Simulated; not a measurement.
# Li2Cu2O6, r2SCAN: a self-consistent calculation at fixed positions

Program: an electronic-structure code (development build), plane waves with its own PAW datasets. The cell is a known structure type with other elements put in, at an estimated volume. It was generated, and needn't be a real material.

## Input

Lengths are in Å, energies in eV and positions fractional. Keys for the starting density, mixing and convergence are left out.

```yaml
crystal:
  lattice:
    - [5.0417189, 0.0, 0.0]
    - [-2.52085945, 4.36625756, 0.0]
    - [-2.52085945, 1.45541919, 4.52559837]
  atoms:
    - { symbol: Li, position: [0.2806, 0.7194, 0.8418] }
    - { symbol: Li, position: [0.7806, 0.2194, 0.3418] }
    - { symbol: Cu, position: [0.999, 0.001, 0.997] }
    - { symbol: Cu, position: [0.499, 0.501, 0.497] }
    - { symbol: O, position: [0.11001, 0.28051, 0.1875] }
    - { symbol: O, position: [0.71949, 0.642, 0.1875] }
    - { symbol: O, position: [0.358, 0.88999, 0.1875] }
    - { symbol: O, position: [0.21949, 0.38999, 0.6875] }
    - { symbol: O, position: [0.858, 0.78051, 0.6875] }
    - { symbol: O, position: [0.61001, 0.142, 0.6875] }
kpoints:
  mp_grid: { grid: [4, 4, 4], shift: [0.0, 0.0, 0.0] }
magnetization:
  spin_polarized: false
scf:
  occupations: { method: fermi_dirac }
  lower_state_search: "off"
hamiltonian:
  pseudopotentials: { kind: paw }
  xc: r2scan
basis:
  ecutwfc: 500
```

## Result

- Free energy: -17073.5298 eV per cell, -1707.3530 eV per atom (its zero depends on the PAW datasets)
- Energy extrapolated to zero smearing: -17073.4070 eV per cell
- Valence electrons: 80
- k-points at the start of the run: 13
- Spin: not polarised

Electrons near each atom are the smooth valence density's integral over a sphere (radii in Å: Li 1.40, Cu 1.40, O 0.95). The spheres may overlap, only waves up to 11 Å⁻¹ are summed, and the values aren't ionic charges.

| Atom | Electrons |
|---|---|
| Li 1 | 3.35 |
| Li 2 | 3.35 |
| Cu 3 | 19.49 |
| Cu 4 | 19.49 |
| O 5 | 5.51 |
| O 6 | 5.51 |
| O 7 | 5.51 |
| O 8 | 5.51 |
| O 9 | 5.51 |
| O 10 | 5.51 |

Long-wave Fourier components of the smooth valence density, as its integral over the cell times exp(-iG·r), in electrons:

| h k l | d, Å | Re | Im |
|---|---|---|---|
| 1 0 -1 | 3.672 | 30.7 | -3.99 |
| 1 -1 0 | 3.672 | 30.7 | 3.99 |
| 0 1 1 | 3.672 | 30.7 | 3.99 |
| 0 1 -1 | 2.680 | 26.1 | 2.86 |
| 1 0 1 | 2.680 | 26.1 | -2.86 |
| 1 -1 -2 | 2.680 | 26.1 | 2.86 |
| 2 -1 -1 | 2.521 | 18.8 | 0.00 |
| 1 1 0 | 2.521 | 18.8 | 0.00 |
| 1 -2 -1 | 2.521 | 18.8 | 0.00 |
| 0 0 2 | 2.263 | 8.76 | -10.8 |
| 2 -1 0 | 2.202 | 14.9 | 6.13 |
| 1 1 1 | 2.202 | -14.9 | -6.13 |
| 1 -2 -2 | 2.202 | 14.9 | -6.13 |
| 2 -1 -2 | 2.202 | -14.9 | 6.13 |

This state isn't known to be the ground state.
